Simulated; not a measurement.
# Al4Ag4, a composed functional: a self-consistent calculation at fixed positions

Program: an electronic-structure code (development build), plane waves with its own PAW datasets. The cell is strained, with displaced atoms. It was generated, and needn't be a real material.

## Input

Lengths are in Å, energies in eV and positions fractional. Keys for the starting density, mixing and convergence are left out.

```yaml
crystal:
  lattice:
    - [4.431485, 2.510901, 0.027845]
    - [-1.496411, 2.544242, 0.00148]
    - [-1.447084, 0.881706, 8.811444]
  atoms:
    - { symbol: Al, position: [0.217073, 0.44654, 0.12111] }
    - { symbol: Al, position: [0.664982, 0.827574, 0.109247] }
    - { symbol: Al, position: [0.295253, 0.036363, 0.890211] }
    - { symbol: Al, position: [0.787065, 0.568306, 0.895693] }
    - { symbol: Ag, position: [0.454186, 0.645579, 0.638827] }
    - { symbol: Ag, position: [0.934893, 0.152299, 0.636697] }
    - { symbol: Ag, position: [0.055257, 0.84062, 0.379665] }
    - { symbol: Ag, position: [0.553894, 0.293289, 0.373801] }
kpoints:
  mp_grid: { grid: [4, 6, 2], shift: [0.0, 0.0, 0.5] }
magnetization:
  spin_polarized: false
scf:
  occupations: { method: fermi_dirac }
  lower_state_search: "off"
hamiltonian:
  pseudopotentials: { kind: paw }
  xc: { exchange: slater, correlation: lyp }
basis:
  ecutwfc: 420
```

## Result

- Free energy: -31609.2497 eV per cell, -3951.1562 eV per atom (its zero depends on the PAW datasets)
- Energy extrapolated to zero smearing: -31609.2088 eV per cell
- Valence electrons: 88
- k-points at the start of the run: 24
- Spin: not polarised

Electrons near each atom are the smooth valence density's integral over a sphere (radii in Å: Al 1.40, Ag 1.40). The spheres may overlap, only waves up to 11 Å⁻¹ are summed, and the values aren't ionic charges.

| Atom | Electrons |
|---|---|
| Al 1 | 2.24 |
| Al 2 | 2.32 |
| Al 3 | 2.23 |
| Al 4 | 2.26 |
| Ag 5 | 18.13 |
| Ag 6 | 18.13 |
| Ag 7 | 18.10 |
| Ag 8 | 18.14 |

Long-wave Fourier components of the smooth valence density, as its integral over the cell times exp(-iG·r), in electrons:

| h k l | d, Å | Re | Im |
|---|---|---|---|
| 0 0 1 | 8.815 | -41.5 | 2.04 |
| 1 0 0 | 5.074 | -1.33 | 1.55 |
| 1 0 -1 | 4.569 | 0.93 | -1.01 |
| 0 0 2 | 4.407 | -3.19 | 0.32 |
| 1 0 1 | 4.245 | -1.86 | -0.97 |
| 1 0 -2 | 3.477 | -0.25 | -0.98 |
| 1 0 2 | 3.196 | 2.76 | 0.29 |
| 0 0 3 | 2.938 | 37.5 | -5.19 |
| 0 1 1 | 2.911 | -3.55 | -0.97 |
| 0 1 0 | 2.910 | 2.71 | -1.40 |
| 1 0 -3 | 2.642 | -0.28 | 1.96 |
| 0 1 2 | 2.639 | 1.79 | 4.21 |
| 0 1 -1 | 2.636 | -1.16 | 3.45 |
| 1 -1 -1 | 2.558 | 25.7 | -1.66 |

This state isn't known to be the ground state.
